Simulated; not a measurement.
# Pd2Pt4Si6, PBE: a self-consistent calculation at fixed positions

Program: an electronic-structure code (development build), plane waves with its own PAW datasets. The cell is a known structure type with other elements put in, at an estimated volume. It was generated, and needn't be a real material.

## Input

Lengths are in Å, energies in eV and positions fractional. Keys for the starting density, mixing and convergence are left out.

```yaml
crystal:
  lattice:
    - [3.450721, 0.0, 0.0]
    - [0.0, 9.062721, 0.0]
    - [0.0, 0.0, 5.429569]
  atoms:
    - { symbol: Pd, position: [0.0, 0.60503, 0.0003] }
    - { symbol: Pd, position: [0.0, 0.39497, 0.5003] }
    - { symbol: Pt, position: [0.5, 0.03196, 0.0] }
    - { symbol: Pt, position: [0.5, 0.96804, 0.5] }
    - { symbol: Pt, position: [0.0, 0.28522, 0.003] }
    - { symbol: Pt, position: [0.0, 0.71478, 0.503] }
    - { symbol: Si, position: [0.5, 0.2218, 0.6822] }
    - { symbol: Si, position: [0.5, 0.7782, 0.1822] }
    - { symbol: Si, position: [0.5, 0.4328, 0.1676] }
    - { symbol: Si, position: [0.5, 0.5672, 0.6676] }
    - { symbol: Si, position: [0.0, 0.131, 0.3482] }
    - { symbol: Si, position: [0.0, 0.869, 0.8482] }
kpoints:
  mp_grid: { grid: [5, 2, 4], shift: [0.0, 0.5, 0.0] }
magnetization:
  spin_polarized: false
scf:
  occupations: { method: fermi_dirac }
  lower_state_search: "off"
hamiltonian:
  pseudopotentials: { kind: paw }
  xc: pbe
basis:
  ecutwfc: 420
```

## Result

- Free energy: -67857.6671 eV per cell, -5654.8056 eV per atom (its zero depends on the PAW datasets)
- Energy extrapolated to zero smearing: -67857.6005 eV per cell
- Valence electrons: 132
- k-points at the start of the run: 9
- Spin: not polarised

Electrons near each atom are the smooth valence density's integral over a sphere (radii in Å: Pd 1.40, Pt 1.40, Si 1.40). The spheres may overlap, only waves up to 11 Å⁻¹ are summed, and the values aren't ionic charges.

| Atom | Electrons |
|---|---|
| Pd 1 | 17.70 |
| Pd 2 | 17.70 |
| Pt 3 | 17.34 |
| Pt 4 | 17.34 |
| Pt 5 | 17.44 |
| Pt 6 | 17.44 |
| Si 7 | 3.80 |
| Si 8 | 3.80 |
| Si 9 | 3.82 |
| Si 10 | 3.82 |
| Si 11 | 3.88 |
| Si 12 | 3.88 |

Long-wave Fourier components of the smooth valence density, as its integral over the cell times exp(-iG·r), in electrons:

| h k l | d, Å | Re | Im |
|---|---|---|---|
| 0 1 0 | 9.063 | -1.58 | 0.00 |
| 0 1 1 | 4.658 | -0.76 | -12.8 |
| 0 1 -1 | 4.658 | 0.76 | -12.8 |
| 0 2 0 | 4.531 | 6.17 | 0.00 |
| 0 2 1 | 3.479 | 0.67 | -20.7 |
| 0 2 -1 | 3.479 | -0.67 | -20.7 |
| 1 0 0 | 3.451 | 22.8 | 0.00 |
| 1 1 0 | 3.225 | -43.5 | 0.00 |
| 1 -1 0 | 3.225 | -43.5 | 0.00 |
| 0 3 0 | 3.021 | 37.5 | 0.00 |
| 1 1 1 | 2.773 | -2.22 | -1.87 |
| 1 1 -1 | 2.773 | 2.22 | -1.87 |
| 1 -1 1 | 2.773 | 2.22 | 1.87 |
| 1 -1 -1 | 2.773 | -2.22 | 1.87 |

This state isn't known to be the ground state.
